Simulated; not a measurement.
# GaTa4Se8, a composed functional: a self-consistent calculation at fixed positions

Program: an electronic-structure code (development build), plane waves with its own PAW datasets. The cell matches entry 4100182 of the Crystallography Open Database, at 1.048 times its volume per atom.

## Input

Lengths are in Å, energies in eV and positions fractional. Keys for the starting density, mixing and convergence are left out.

```yaml
crystal:
  lattice:
    - [0.0, 5.26135837, 5.26135837]
    - [5.26135837, 0.0, 5.26135837]
    - [5.26135837, 5.26135837, 0.0]
  atoms:
    - { symbol: Ga, position: [0.0, 0.0, 0.0] }
    - { symbol: Ta, position: [0.60247, 0.60247, 0.60247] }
    - { symbol: Ta, position: [0.19259, 0.60247, 0.60247] }
    - { symbol: Ta, position: [0.60247, 0.60247, 0.19259] }
    - { symbol: Ta, position: [0.60247, 0.19259, 0.60247] }
    - { symbol: Se, position: [0.3643, 0.3643, 0.3643] }
    - { symbol: Se, position: [0.9071, 0.3643, 0.3643] }
    - { symbol: Se, position: [0.3643, 0.3643, 0.9071] }
    - { symbol: Se, position: [0.3643, 0.9071, 0.3643] }
    - { symbol: Se, position: [0.8646, 0.8646, 0.8646] }
    - { symbol: Se, position: [0.4062, 0.8646, 0.8646] }
    - { symbol: Se, position: [0.8646, 0.8646, 0.4062] }
    - { symbol: Se, position: [0.8646, 0.4062, 0.8646] }
kpoints:
  mp_grid: { grid: [3, 3, 3], shift: [0.0, 0.0, 0.0] }
magnetization:
  spin_polarized: false
scf:
  occupations: { method: methfessel_paxton, width: 0.2222 }
  lower_state_search: "off"
hamiltonian:
  pseudopotentials: { kind: paw }
  xc: { exchange: pbe, correlation: lyp }
total_charge: 2
basis:
  ecutwfc: 420
```

## Result

- Free energy: -87246.8417 eV per cell, -6711.2955 eV per atom (its zero depends on the PAW datasets)
- Energy extrapolated to zero smearing: -87246.8239 eV per cell
- Valence electrons: 191
- k-points at the start of the run: 4
- Spin: not polarised

Electrons near each atom are the smooth valence density's integral over a sphere (radii in Å: Ga 1.40, Ta 1.40, Se 1.40). The spheres may overlap, only waves up to 11 Å⁻¹ are summed, and the values aren't ionic charges.

| Atom | Electrons |
|---|---|
| Ga 1 | 11.98 |
| Ta 2 | 11.06 |
| Ta 3 | 11.06 |
| Ta 4 | 11.06 |
| Ta 5 | 11.06 |
| Se 6 | 15.13 |
| Se 7 | 15.13 |
| Se 8 | 15.13 |
| Se 9 | 15.13 |
| Se 10 | 15.04 |
| Se 11 | 15.04 |
| Se 12 | 15.04 |
| Se 13 | 15.04 |

Long-wave Fourier components of the smooth valence density, as its integral over the cell times exp(-iG·r), in electrons:

| h k l | d, Å | Re | Im |
|---|---|---|---|
| 0 0 1 | 6.075 | -10.2 | 9.10 |
| 0 1 0 | 6.075 | -10.2 | 9.10 |
| 1 0 0 | 6.075 | -10.2 | 9.10 |
| 1 1 1 | 6.075 | -10.2 | -9.10 |
| 0 1 1 | 5.261 | 7.89 | 0.00 |
| 1 0 1 | 5.261 | 7.89 | 0.00 |
| 1 1 0 | 5.261 | 7.89 | 0.00 |
| 0 1 -1 | 3.720 | 14.2 | 0.00 |
| 1 0 -1 | 3.720 | 14.2 | 0.00 |
| 1 1 2 | 3.720 | 14.2 | 0.00 |
| 1 -1 0 | 3.720 | 14.2 | 0.00 |
| 1 2 1 | 3.720 | 14.2 | 0.00 |
| 2 1 1 | 3.720 | 14.2 | 0.00 |
| 0 1 2 | 3.173 | 15.4 | 9.38 |

This state isn't known to be the ground state.
